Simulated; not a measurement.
# Mn2Ni4, PBE0: a self-consistent calculation at fixed positions

Program: an electronic-structure code (development build), plane waves with its own PAW datasets. The cell is a known structure type with other elements put in, at an estimated volume. It was generated, and needn't be a real material.

## Input

Lengths are in Å, energies in eV and positions fractional. Keys for the starting density, mixing and convergence are left out.

```yaml
crystal:
  lattice:
    - [-2.9032479, 2.9032479, 2.54449172]
    - [2.9032479, -2.9032479, 2.54449172]
    - [2.9032479, 2.9032479, -2.54449172]
  atoms:
    - { symbol: Mn, position: [0.25, 0.25, 0.0], spin: 4.5 }
    - { symbol: Mn, position: [0.75, 0.75, 0.0], spin: 4.5 }
    - { symbol: Ni, position: [0.6728, 0.1728, 0.8456], spin: 2.0 }
    - { symbol: Ni, position: [0.1728, 0.3272, 0.5], spin: 2.0 }
    - { symbol: Ni, position: [0.3272, 0.8272, 0.1544], spin: 2.0 }
    - { symbol: Ni, position: [0.8272, 0.6728, 0.5], spin: 2.0 }
kpoints:
  mp_grid: { grid: [5, 5, 5], shift: [0, 0, 0] }
magnetization:
  spin_polarized: true
scf:
  occupations: { method: fermi_dirac, width: 0.0783 }
hamiltonian:
  pseudopotentials: { kind: paw }
  xc: pbe0
basis:
  ecutwfc: 420
```

## Result

- Free energy: -31146.5106 eV per cell, -5191.0851 eV per atom (its zero depends on the PAW datasets)
- Energy extrapolated to zero smearing: -31146.5084 eV per cell
- Valence electrons: 102
- k-points at the start of the run: 18
- Spin: collinear
- Total spin moment of the cell: about 12.0 μB

Electrons near each atom are the smooth valence density's integral over a sphere (radii in Å: Mn 1.40, Ni 1.38). The spheres may overlap, only waves up to 11 Å⁻¹ are summed, and the values aren't ionic charges. The spin moments are the program's own, from other spheres that don't overlap.

| Atom | Electrons | Spin moment, μB |
|---|---|---|
| Mn 1 | 14.64 | 3.91 |
| Mn 2 | 14.64 | 3.91 |
| Ni 3 | 17.45 | 1.09 |
| Ni 4 | 17.45 | 1.09 |
| Ni 5 | 17.45 | 1.09 |
| Ni 6 | 17.45 | 1.09 |

Long-wave Fourier components of the smooth valence density, as its integral over the cell times exp(-iG·r), in electrons:

| h k l | d, Å | Re | Im |
|---|---|---|---|
| 0 0 1 | 4.106 | 10.9 | 0.00 |
| 1 -1 0 | 4.106 | 10.9 | 0.00 |
| 0 1 0 | 3.827 | 0.00 | -0.03 |
| 0 1 -1 | 3.827 | 0.00 | 0.03 |
| 1 0 0 | 3.827 | 0.00 | 0.03 |
| 1 0 -1 | 3.827 | 0.00 | -0.03 |
| 1 -1 1 | 2.903 | -10.0 | 0.00 |
| 1 -1 -1 | 2.903 | -10.0 | 0.00 |
| 1 1 -1 | 2.545 | 31.6 | 0.00 |
| 0 1 1 | 2.313 | 34.0 | 0.01 |
| 0 1 -2 | 2.313 | -34.0 | -0.01 |
| 1 0 1 | 2.313 | -34.0 | -0.01 |
| 1 0 -2 | 2.313 | 34.0 | 0.01 |
| 1 -2 0 | 2.313 | -34.0 | -0.01 |

This state isn't known to be the ground state.
